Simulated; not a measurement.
# Cl4OsBr, BLYP: a self-consistent calculation at fixed positions

Program: an electronic-structure code (development build), plane waves with its own PAW datasets. The cell is a crystal's, with a point defect. It was generated, and needn't be a real material.

## Input

Lengths are in Å, energies in eV and positions fractional. Keys for the starting density, mixing and convergence are left out.

```yaml
crystal:
  lattice:
    - [4.243399, 4.493611, 0.001042]
    - [4.231302, -4.482091, -0.004111]
    - [0.001378, -0.002204, -3.827078]
  atoms:
    - { symbol: Cl, position: [0.184481, 0.81163, 0.496973] }
    - { symbol: Cl, position: [0.806795, 0.201039, 0.497767] }
    - { symbol: Os, position: [0.018021, 0.996914, 0.958428] }
    - { symbol: Cl, position: [0.270107, 0.299048, 0.010663] }
    - { symbol: Cl, position: [0.703244, 0.732865, 0.999043] }
    - { symbol: Br, position: [0.509672, 0.525965, 0.520016] }
kpoints:
  mp_grid: { grid: [3, 3, 5], shift: [0.0, 0.5, 0.5] }
magnetization:
  spin_polarized: false
scf:
  occupations: { method: fermi_dirac }
  lower_state_search: "off"
hamiltonian:
  pseudopotentials: { kind: paw }
  xc: blyp
total_charge: 2
basis:
  ecutwfc: 420
```

## Result

- Free energy: -18551.5064 eV per cell, -3091.9177 eV per atom (its zero depends on the PAW datasets)
- Energy extrapolated to zero smearing: -18551.3859 eV per cell
- Valence electrons: 49
- k-points at the start of the run: 23
- Spin: not polarised

Electrons near each atom are the smooth valence density's integral over a sphere (radii in Å: Cl 1.28, Os 1.40, Br 1.40). The spheres may overlap, only waves up to 11 Å⁻¹ are summed, and the values aren't ionic charges.

| Atom | Electrons |
|---|---|
| Cl 1 | 6.03 |
| Cl 2 | 5.94 |
| Os 3 | 14.18 |
| Cl 4 | 5.98 |
| Cl 5 | 5.98 |
| Br 6 | 5.65 |

Long-wave Fourier components of the smooth valence density, as its integral over the cell times exp(-iG·r), in electrons:

| h k l | d, Å | Re | Im |
|---|---|---|---|
| 1 0 0 | 6.170 | 9.99 | -1.25 |
| 0 1 0 | 6.154 | 9.76 | 1.14 |
| 1 -1 0 | 4.488 | 18.4 | 0.21 |
| 1 1 0 | 4.237 | 16.2 | -1.98 |
| 0 0 1 | 3.827 | 6.59 | 2.90 |
| 1 0 -1 | 3.253 | 7.83 | -3.50 |
| 1 0 1 | 3.252 | 7.80 | 0.63 |
| 0 1 1 | 3.252 | 7.77 | 2.10 |
| 0 1 -1 | 3.248 | 8.45 | -2.17 |
| 2 0 0 | 3.085 | 0.48 | -3.74 |
| 0 2 0 | 3.077 | 0.28 | 1.13 |
| 1 -1 -1 | 2.914 | 16.6 | -2.29 |
| 1 -1 1 | 2.910 | 17.2 | 2.54 |
| 1 1 1 | 2.841 | -5.95 | 2.50 |

This state isn't known to be the ground state.
